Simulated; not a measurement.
# Rb2B6As2H2F, PBE: a self-consistent calculation at fixed positions

Program: an electronic-structure code (development build), plane waves with its own PAW datasets. The cell is a crystal's, with a point defect. It was generated, and needn't be a real material.

## Input

Lengths are in Å, energies in eV and positions fractional. Keys for the starting density, mixing and convergence are left out.

```yaml
crystal:
  lattice:
    - [-0.380435, 6.483883, 0.008205]
    - [7.943559, 3.143424, -0.040481]
    - [1.075383, -0.016153, -4.113381]
  atoms:
    - { symbol: Rb, position: [0.327882, 0.323809, 0.701807] }
    - { symbol: Rb, position: [0.673107, 0.673769, 0.302118] }
    - { symbol: B, position: [0.796945, 0.377601, 0.903793] }
    - { symbol: B, position: [0.202161, 0.621954, 0.099415] }
    - { symbol: B, position: [0.713464, 0.148931, 0.272666] }
    - { symbol: B, position: [0.276881, 0.849221, 0.728436] }
    - { symbol: B, position: [0.096655, 0.157641, 0.268746] }
    - { symbol: B, position: [0.897575, 0.846184, 0.732552] }
    - { symbol: As, position: [0.87931, 0.232846, 0.136905] }
    - { symbol: As, position: [0.12123, 0.768368, 0.856797] }
    - { symbol: H, position: [0.805794, 0.043622, 0.453649] }
    - { symbol: H, position: [0.188877, 0.958576, 0.543548] }
    - { symbol: F, position: [0.055557, 0.988119, 0.064022] }
kpoints:
  mp_grid: { grid: [3, 3, 5], shift: [0.0, 0.0, 0.5] }
magnetization:
  spin_polarized: false
scf:
  occupations: { method: fermi_dirac }
  lower_state_search: "off"
hamiltonian:
  pseudopotentials: { kind: paw }
  xc: pbe
basis:
  ecutwfc: 420
```

## Result

- Free energy: -17964.1425 eV per cell, -1381.8571 eV per atom (its zero depends on the PAW datasets)
- Energy extrapolated to zero smearing: -17964.0298 eV per cell
- Valence electrons: 75
- k-points at the start of the run: 23
- Spin: not polarised

Electrons near each atom are the smooth valence density's integral over a sphere (radii in Å: Rb 1.40, B 1.15, As 1.40, H 0.66, F 0.96). The spheres may overlap, only waves up to 11 Å⁻¹ are summed, and the values aren't ionic charges.

| Atom | Electrons |
|---|---|
| Rb 1 | 7.49 |
| Rb 2 | 7.49 |
| B 3 | 5.20 |
| B 4 | 4.87 |
| B 5 | 4.06 |
| B 6 | 4.59 |
| B 7 | 4.56 |
| B 8 | 4.27 |
| As 9 | 16.83 |
| As 10 | 16.85 |
| H 11 | 0.93 |
| H 12 | 0.92 |
| F 13 | 6.70 |

Long-wave Fourier components of the smooth valence density, as its integral over the cell times exp(-iG·r), in electrons:

| h k l | d, Å | Re | Im |
|---|---|---|---|
| 0 1 0 | 7.840 | 6.75 | 0.39 |
| 1 0 0 | 6.137 | 23.8 | -2.19 |
| 1 1 0 | 5.849 | 24.8 | -1.78 |
| 1 -1 0 | 4.210 | -0.50 | -2.66 |
| 0 0 1 | 4.107 | 17.8 | -2.08 |
| 0 1 1 | 4.098 | -9.04 | -2.22 |
| 1 2 0 | 3.939 | 1.94 | -0.73 |
| 0 2 0 | 3.920 | -24.3 | 1.02 |
| 1 0 -1 | 3.587 | -2.24 | 0.29 |
| 1 1 1 | 3.522 | 0.03 | -3.49 |
| 0 1 -1 | 3.305 | 16.7 | 2.00 |
| 1 -1 -1 | 3.304 | -25.0 | 0.15 |
| 0 2 1 | 3.291 | -26.0 | -1.52 |
| 1 0 1 | 3.263 | 34.0 | -3.45 |

This state isn't known to be the ground state.
